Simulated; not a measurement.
# SmNi3B, PBE: a self-consistent calculation at fixed positions

Program: an electronic-structure code (development build), plane waves with its own PAW datasets. The cell is a known structure type with other elements put in, at an estimated volume. It was generated, and needn't be a real material.

## Input

Lengths are in Å, energies in eV and positions fractional. Keys for the starting density, mixing and convergence are left out.

```yaml
crystal:
  lattice:
    - [3.92701172, 0.0, 0.0]
    - [0.0, 3.92701172, 0.0]
    - [0.0, 0.0, 3.92701172]
  atoms:
    - { symbol: Sm, position: [0.0, 0.0, 0.0], spin: 5.0 }
    - { symbol: Ni, position: [0.0, 0.5, 0.5], spin: 2.0 }
    - { symbol: Ni, position: [0.5, 0.0, 0.5], spin: 2.0 }
    - { symbol: Ni, position: [0.5, 0.5, 0.0], spin: 2.0 }
    - { symbol: B, position: [0.5, 0.5, 0.5] }
kpoints:
  mp_grid: { grid: [5, 5, 5], shift: [0.0, 0.0, 0.0] }
magnetization:
  spin_polarized: true
scf:
  occupations: { method: gaussian, width: 0.0437 }
hamiltonian:
  pseudopotentials: { kind: paw }
  xc: pbe
basis:
  ecutwfc: 420
```

## Result

- Free energy: -25920.2533 eV per cell, -5184.0507 eV per atom (its zero depends on the PAW datasets)
- Energy extrapolated to zero smearing: -25920.2478 eV per cell
- Valence electrons: 73
- k-points at the start of the run: 63 (the crystal's symmetry wasn't imposed)
- Spin: collinear
- Total spin moment of the cell: about 5.4 μB

Electrons near each atom are the smooth valence density's integral over a sphere (radii in Å: Sm 1.40, Ni 1.38, B 1.15). The spheres may overlap, only waves up to 11 Å⁻¹ are summed, and the values aren't ionic charges. The spin moments are the program's own, from other spheres that don't overlap.

| Atom | Electrons | Spin moment, μB |
|---|---|---|
| Sm 1 | 14.00 | 5.31 |
| Ni 2 | 18.08 | -0.04 |
| Ni 3 | 18.08 | -0.04 |
| Ni 4 | 18.08 | -0.04 |
| B 5 | 3.41 | -0.01 |

Long-wave Fourier components of the smooth valence density, as its integral over the cell times exp(-iG·r), in electrons:

| h k l | d, Å | Re | Im |
|---|---|---|---|
| 0 0 1 | 3.927 | -6.21 | 0.00 |
| 0 1 0 | 3.927 | -6.21 | 0.00 |
| 1 0 0 | 3.927 | -6.21 | 0.00 |
| 0 1 1 | 2.777 | -3.82 | 0.00 |
| 0 1 -1 | 2.777 | -3.82 | 0.00 |
| 1 0 1 | 2.777 | -3.82 | 0.00 |
| 1 0 -1 | 2.777 | -3.82 | 0.00 |
| 1 1 0 | 2.777 | -3.82 | 0.00 |
| 1 -1 0 | 2.777 | -3.82 | 0.00 |
| 1 1 1 | 2.267 | 40.0 | 0.00 |
| 1 1 -1 | 2.267 | 40.0 | 0.00 |
| 1 -1 1 | 2.267 | 40.0 | 0.00 |
| 1 -1 -1 | 2.267 | 40.0 | 0.00 |
| 0 0 2 | 1.964 | 36.2 | 0.00 |

This state isn't known to be the ground state. An open f shell has many self-consistent states, and a run often ends in a higher one.
